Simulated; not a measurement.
# Sr4Zn4As6, PBE: a self-consistent calculation at fixed positions

Program: an electronic-structure code (development build), plane waves with its own PAW datasets. The cell matches entry 4328428 of the Crystallography Open Database, at 1.010 times its volume per atom.

## Input

Lengths are in Å, energies in eV and positions fractional. Keys for the starting density, mixing and convergence are left out.

```yaml
crystal:
  lattice:
    - [0.0, 4.289203, 0.0]
    - [8.132171, -2.144602, 0.0]
    - [-1.036696, 2.144602, -9.669568]
  atoms:
    - { symbol: Sr, position: [0.26694, 0.86979, 0.33591] }
    - { symbol: Sr, position: [0.73306, 0.13021, 0.66409] }
    - { symbol: Sr, position: [0.39248, 0.73675, 0.95179] }
    - { symbol: Sr, position: [0.60752, 0.26325, 0.04821] }
    - { symbol: Zn, position: [0.03802, 0.76172, 0.68568] }
    - { symbol: Zn, position: [0.96198, 0.23828, 0.31432] }
    - { symbol: Zn, position: [0.4113, 0.4737, 0.6511] }
    - { symbol: Zn, position: [0.5887, 0.5263, 0.3489] }
    - { symbol: As, position: [0.07517, 0.02567, 0.87533] }
    - { symbol: As, position: [0.92483, 0.97433, 0.12467] }
    - { symbol: As, position: [0.15194, 0.50662, 0.20274] }
    - { symbol: As, position: [0.84806, 0.49338, 0.79726] }
    - { symbol: As, position: [0.3892, 0.23654, 0.45814] }
    - { symbol: As, position: [0.6108, 0.76346, 0.54186] }
kpoints:
  mp_grid: { grid: [5, 3, 2], shift: [0.5, 0.0, 0.0] }
magnetization:
  spin_polarized: false
scf:
  occupations: { method: fermi_dirac }
  lower_state_search: "off"
hamiltonian:
  pseudopotentials: { kind: paw }
  xc: pbe
basis:
  ecutwfc: 420
```

## Result

- Free energy: -56600.9455 eV per cell, -4042.9247 eV per atom (its zero depends on the PAW datasets)
- Energy extrapolated to zero smearing: -56600.9405 eV per cell
- Valence electrons: 178
- k-points at the start of the run: 16
- Spin: not polarised

Electrons near each atom are the smooth valence density's integral over a sphere (radii in Å: Sr 1.40, Zn 1.40, As 1.40). The spheres may overlap, only waves up to 11 Å⁻¹ are summed, and the values aren't ionic charges.

| Atom | Electrons |
|---|---|
| Sr 1 | 8.09 |
| Sr 2 | 8.09 |
| Sr 3 | 8.05 |
| Sr 4 | 8.05 |
| Zn 5 | 11.27 |
| Zn 6 | 11.27 |
| Zn 7 | 11.25 |
| Zn 8 | 11.25 |
| As 9 | 14.11 |
| As 10 | 14.11 |
| As 11 | 14.19 |
| As 12 | 14.19 |
| As 13 | 14.20 |
| As 14 | 14.20 |

Long-wave Fourier components of the smooth valence density, as its integral over the cell times exp(-iG·r), in electrons:

| h k l | d, Å | Re | Im |
|---|---|---|---|
| 0 0 1 | 9.670 | -13.4 | 0.00 |
| 0 1 0 | 8.086 | -8.16 | 0.00 |
| 0 1 -1 | 6.556 | 28.5 | 0.00 |
| 0 1 1 | 5.901 | -0.78 | 0.00 |
| 0 0 2 | 4.835 | -14.9 | 0.00 |
| 0 1 -2 | 4.359 | 10.3 | 0.00 |
| 1 0 0 | 4.077 | 8.07 | 0.00 |
| 1 -1 1 | 4.077 | 8.07 | 0.00 |
| 0 2 0 | 4.043 | 9.06 | 0.00 |
| 1 -1 0 | 4.031 | 19.5 | 0.00 |
| 1 0 1 | 4.031 | 19.5 | 0.00 |
| 0 1 2 | 3.967 | 34.0 | 0.00 |
| 0 2 -1 | 3.880 | 25.3 | 0.00 |
| 0 2 1 | 3.596 | 35.0 | 0.00 |

This state isn't known to be the ground state.
